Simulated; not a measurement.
# Ba4Mg2As4, r2SCAN: a self-consistent calculation at fixed positions

Program: an electronic-structure code (development build), plane waves with its own PAW datasets. The cell is a known structure type with other elements put in, then strained and with its atoms displaced. It was generated, and needn't be a real material.

## Input

Lengths are in Å, energies in eV and positions fractional. Keys for the starting density, mixing and convergence are left out.

```yaml
crystal:
  lattice:
    - [4.413551, -0.037493, -0.063402]
    - [2.277826, -8.535741, -0.05032]
    - [0.111177, -0.017229, -7.738085]
  atoms:
    - { symbol: Ba, position: [0.281126, 0.407526, 0.398583], spin: 0.1 }
    - { symbol: Ba, position: [0.697077, 0.596696, 0.892846], spin: 0.1 }
    - { symbol: Ba, position: [0.466272, 0.079135, 0.727125], spin: 0.1 }
    - { symbol: Ba, position: [0.53855, 0.920254, 0.234016], spin: 0.1 }
    - { symbol: Mg, position: [0.102257, 0.806437, 0.579371], spin: 0.1 }
    - { symbol: Mg, position: [0.922267, 0.19206, 0.077469], spin: 0.1 }
    - { symbol: As, position: [0.061106, 0.882963, 0.923503], spin: 0.1 }
    - { symbol: As, position: [0.940946, 0.117929, 0.427593], spin: 0.1 }
    - { symbol: As, position: [0.320155, 0.33879, 0.003798], spin: 0.1 }
    - { symbol: As, position: [0.672898, 0.662608, 0.500341], spin: 0.1 }
kpoints:
  mp_grid: { grid: [4, 2, 3], shift: [0.5, 0.5, 0.5] }
magnetization:
  spin_polarized: true
scf:
  occupations: { method: fermi_dirac, width: 0.0637 }
hamiltonian:
  pseudopotentials: { kind: paw }
  xc: r2scan
basis:
  ecutwfc: 500
total_charge: -1.0
```

## Result

- Free energy: -47170.8560 eV per cell, -4717.0856 eV per atom (its zero depends on the PAW datasets)
- Energy extrapolated to zero smearing: -47170.8222 eV per cell
- Valence electrons: 121
- k-points at the start of the run: 12
- Spin: collinear, with every site's spin moment under 0.01 μB

Electrons near each atom are the smooth valence density's integral over a sphere (radii in Å: Ba 1.40, Mg 1.40, As 1.40). The spheres may overlap, only waves up to 11 Å⁻¹ are summed, and the values aren't ionic charges.

| Atom | Electrons |
|---|---|
| Ba 1 | 7.45 |
| Ba 2 | 7.45 |
| Ba 3 | 7.50 |
| Ba 4 | 7.50 |
| Mg 5 | 9.05 |
| Mg 6 | 9.04 |
| As 7 | 14.25 |
| As 8 | 14.26 |
| As 9 | 14.29 |
| As 10 | 14.31 |

Long-wave Fourier components of the smooth valence density, as its integral over the cell times exp(-iG·r), in electrons:

| h k l | d, Å | Re | Im |
|---|---|---|---|
| 0 1 0 | 8.516 | 13.7 | 0.26 |
| 0 0 1 | 7.736 | -0.65 | 0.31 |
| 0 1 1 | 5.738 | -14.5 | -13.8 |
| 0 1 -1 | 5.715 | 14.2 | -14.3 |
| 1 1 0 | 4.288 | 8.49 | -1.43 |
| 0 2 0 | 4.258 | -10.6 | -0.13 |
| 1 0 0 | 4.253 | 11.7 | -1.48 |
| 0 0 2 | 3.868 | 39.1 | 12.7 |
| 1 1 1 | 3.797 | -5.15 | 12.6 |
| 1 0 1 | 3.770 | 4.58 | -14.0 |
| 0 2 1 | 3.737 | -1.46 | 26.4 |
| 0 2 -1 | 3.724 | 1.49 | 26.4 |
| 1 1 -1 | 3.705 | 4.45 | 10.2 |
| 1 0 -1 | 3.686 | -3.36 | -13.2 |

This state isn't known to be the ground state.
